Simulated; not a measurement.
# SnCs2Cl6, a composed functional: a self-consistent calculation at fixed positions

Program: an electronic-structure code (development build), plane waves with its own PAW datasets. The cell is a slab in vacuum. It was generated, and needn't be a real material.

## Input

Lengths are in Å, energies in eV and positions fractional. Keys for the starting density, mixing and convergence are left out.

```yaml
crystal:
  lattice:
    - [7.004771, 0.0, 0.0]
    - [3.680226, 6.30133, 0.0]
    - [0.0, 0.0, 15.964965]
  atoms:
    - { symbol: Sn, position: [0.140631, 0.160191, 0.16726] }
    - { symbol: Cs, position: [0.514189, 0.474657, 0.258024] }
    - { symbol: Cs, position: [0.835151, 0.852305, 0.081094] }
    - { symbol: Cl, position: [0.509086, 0.980463, 0.264177] }
    - { symbol: Cl, position: [0.321644, 0.306776, 0.094428] }
    - { symbol: Cl, position: [0.833801, 0.309802, 0.080988] }
    - { symbol: Cl, position: [0.985218, 0.025725, 0.265177] }
    - { symbol: Cl, position: [0.993604, 0.470812, 0.254484] }
    - { symbol: Cl, position: [0.329925, 0.829316, 0.093756] }
kpoints:
  mp_grid: { grid: [3, 3, 1], shift: [0.5, 0.0, 0.0] }
magnetization:
  spin_polarized: false
scf:
  occupations: { method: fermi_dirac, width: 0.0364 }
  lower_state_search: "off"
hamiltonian:
  pseudopotentials: { kind: paw }
  xc: { exchange: { rpbe: 0.67, rpw86: 0.33 }, correlation: pbe }
basis:
  ecutwfc: 420
```

## Result

- Free energy: -23972.1085 eV per cell, -2663.5676 eV per atom (its zero depends on the PAW datasets)
- Energy extrapolated to zero smearing: -23972.1085 eV per cell
- Valence electrons: 74
- k-points at the start of the run: 5
- Spin: not polarised

Electrons near each atom are the smooth valence density's integral over a sphere (radii in Å: Sn 1.40, Cs 1.40, Cl 1.28). The spheres may overlap, only waves up to 11 Å⁻¹ are summed, and the values aren't ionic charges.

| Atom | Electrons |
|---|---|
| Sn 1 | 12.42 |
| Cs 2 | 6.70 |
| Cs 3 | 6.70 |
| Cl 4 | 6.19 |
| Cl 5 | 6.29 |
| Cl 6 | 6.30 |
| Cl 7 | 6.26 |
| Cl 8 | 6.26 |
| Cl 9 | 6.27 |

Long-wave Fourier components of the smooth valence density, as the integral over the cell of the density times exp(-iG·r), in electrons:

| h k l | d, Å | Re | Im |
|---|---|---|---|
| 0 0 1 | 15.965 | 29.6 | -56.1 |
| 0 0 2 | 7.982 | -20.8 | -31.0 |
| 0 1 0 | 6.301 | 8.44 | -13.1 |
| 1 1 0 | 6.195 | -2.84 | -12.3 |
| 1 0 0 | 6.049 | 7.65 | -7.21 |
| 0 1 1 | 5.861 | -6.62 | -11.6 |
| 0 1 -1 | 5.861 | 15.7 | 0.85 |
| 1 1 1 | 5.776 | -12.5 | -2.25 |
| 1 1 -1 | 5.776 | 9.26 | -7.41 |
| 1 0 1 | 5.656 | -2.04 | -9.82 |
| 1 0 -1 | 5.656 | 11.3 | 1.76 |
| 0 0 3 | 5.322 | -8.44 | -0.04 |
| 0 1 2 | 4.946 | -9.96 | 0.66 |
| 0 1 -2 | 4.946 | 6.82 | 12.1 |

This state isn't known to be the ground state.
